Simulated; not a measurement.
# Co4, PBE: a self-consistent calculation at fixed positions

Program: an electronic-structure code (development build), plane waves with its own PAW datasets. The cell is strained, with displaced atoms. It was generated, and needn't be a real material.

## Input

Lengths are in Å, energies in eV and positions fractional. Keys for the starting density, mixing and convergence are left out.

```yaml
crystal:
  lattice:
    - [-1.811614, 0.035328, 1.836229]
    - [1.762864, -3.597801, 1.716823]
    - [1.762971, 3.668563, 1.858241]
  atoms:
    - { symbol: Co, position: [0.045357, 0.981488, 0.927576] }
    - { symbol: Co, position: [0.899213, 0.512965, 0.533299] }
    - { symbol: Co, position: [0.498473, 0.032541, 0.573533] }
    - { symbol: Co, position: [0.49774, 0.483612, 0.933261] }
kpoints:
  mp_grid: { grid: [7, 5, 4], shift: [0.5, 0.0, 0.5] }
magnetization:
  spin_polarized: false
scf:
  occupations: { method: fermi_dirac }
  lower_state_search: "off"
hamiltonian:
  pseudopotentials: { kind: paw }
  xc: pbe
basis:
  ecutwfc: 420
```

## Result

- Free energy: -20501.3429 eV per cell, -5125.3357 eV per atom (its zero depends on the PAW datasets)
- Energy extrapolated to zero smearing: -20501.1679 eV per cell
- Valence electrons: 68
- k-points at the start of the run: 70
- Spin: not polarised

Electrons near each atom are the smooth valence density's integral over a sphere (radii in Å: Co 1.39). The spheres may overlap, only waves up to 11 Å⁻¹ are summed, and the values aren't ionic charges.

| Atom | Electrons |
|---|---|
| Co 1 | 17.34 |
| Co 2 | 17.13 |
| Co 3 | 17.53 |
| Co 4 | 17.30 |

Long-wave Fourier components of the smooth valence density, as its integral over the cell times exp(-iG·r), in electrons:

| h k l | d, Å | Re | Im |
|---|---|---|---|
| 0 0 1 | 4.183 | -0.89 | 21.7 |
| 0 1 0 | 4.077 | -0.27 | -1.55 |
| 0 1 -1 | 3.631 | 0.25 | -2.04 |
| 1 0 0 | 2.579 | -2.71 | 3.32 |
| 0 1 1 | 2.510 | 1.67 | 4.23 |
| 1 0 1 | 2.222 | 0.67 | -11.4 |
| 0 1 -2 | 2.204 | -2.44 | 2.95 |
| 1 -1 0 | 2.184 | 1.90 | -13.9 |
| 1 1 0 | 2.175 | 1.49 | -3.84 |
| 1 0 -1 | 2.170 | 0.47 | -5.81 |
| 0 2 -1 | 2.157 | -0.46 | -5.48 |
| 1 -1 1 | 2.130 | 38.0 | 6.19 |
| 0 0 2 | 2.092 | 27.5 | 3.24 |
| 1 1 -1 | 2.076 | 33.9 | 0.71 |

This state isn't known to be the ground state.
